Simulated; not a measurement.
# Al4Tb2Ge2Ni, PBE: a self-consistent calculation at fixed positions

Program: an electronic-structure code (development build), plane waves with its own PAW datasets. The cell is strained, with displaced atoms. It was generated, and needn't be a real material.

## Input

Lengths are in Å, energies in eV and positions fractional. Keys for the starting density, mixing and convergence are left out.

```yaml
crystal:
  lattice:
    - [0.062118, 4.135339, 0.001317]
    - [4.096424, 0.062118, 0.072065]
    - [1.910693, 2.095649, -9.498723]
  atoms:
    - { symbol: Al, position: [0.067566, 0.557377, 0.864545] }
    - { symbol: Al, position: [0.592954, 0.050935, 0.862339] }
    - { symbol: Al, position: [0.937085, 0.4469, 0.126657] }
    - { symbol: Al, position: [0.43799, 0.945703, 0.125613] }
    - { symbol: Tb, position: [0.165805, 0.171518, 0.626173] }
    - { symbol: Tb, position: [0.803319, 0.844444, 0.375342] }
    - { symbol: Ge, position: [0.323374, 0.338974, 0.316749] }
    - { symbol: Ge, position: [0.682204, 0.674605, 0.675691] }
    - { symbol: Ni, position: [0.985584, 0.982093, 0.997104] }
kpoints:
  mp_grid: { grid: [5, 5, 2], shift: [0.5, 0.5, 0.5] }
magnetization:
  spin_polarized: false
scf:
  occupations: { method: fermi_dirac }
  lower_state_search: "off"
hamiltonian:
  pseudopotentials: { kind: paw }
  xc: pbe
basis:
  ecutwfc: 420
```

## Result

- Free energy: -36462.3137 eV per cell, -4051.3682 eV per atom (its zero depends on the PAW datasets)
- Energy extrapolated to zero smearing: -36461.5030 eV per cell
- Valence electrons: 96
- k-points at the start of the run: 25
- Spin: not polarised

Electrons near each atom are the smooth valence density's integral over a sphere (radii in Å: Al 1.40, Tb 1.40, Ge 1.40, Ni 1.38). The spheres may overlap, only waves up to 11 Å⁻¹ are summed, and the values aren't ionic charges.

| Atom | Electrons |
|---|---|
| Al 1 | 2.34 |
| Al 2 | 2.38 |
| Al 3 | 2.33 |
| Al 4 | 2.32 |
| Tb 5 | 17.01 |
| Tb 6 | 16.97 |
| Ge 7 | 13.13 |
| Ge 8 | 13.18 |
| Ni 9 | 18.27 |

Long-wave Fourier components of the smooth valence density, as its integral over the cell times exp(-iG·r), in electrons:

| h k l | d, Å | Re | Im |
|---|---|---|---|
| 0 0 1 | 9.531 | -12.3 | 0.40 |
| 0 0 2 | 4.766 | 0.37 | -0.17 |
| 1 0 1 | 4.040 | 10.8 | 2.69 |
| 1 0 0 | 4.040 | 17.6 | 2.91 |
| 0 1 0 | 4.031 | 18.8 | 1.53 |
| 0 1 1 | 3.973 | 9.14 | 1.95 |
| 0 1 -1 | 3.498 | 10.4 | 1.15 |
| 1 0 2 | 3.465 | 11.4 | 0.45 |
| 1 0 -1 | 3.465 | 11.6 | -2.25 |
| 0 1 2 | 3.387 | 12.9 | 3.60 |
| 0 0 3 | 3.177 | 49.0 | 1.71 |
| 1 1 1 | 2.954 | 52.8 | 3.32 |
| 1 -1 0 | 2.866 | 52.5 | 3.55 |
| 1 1 0 | 2.841 | -11.4 | 2.86 |

This state isn't known to be the ground state.
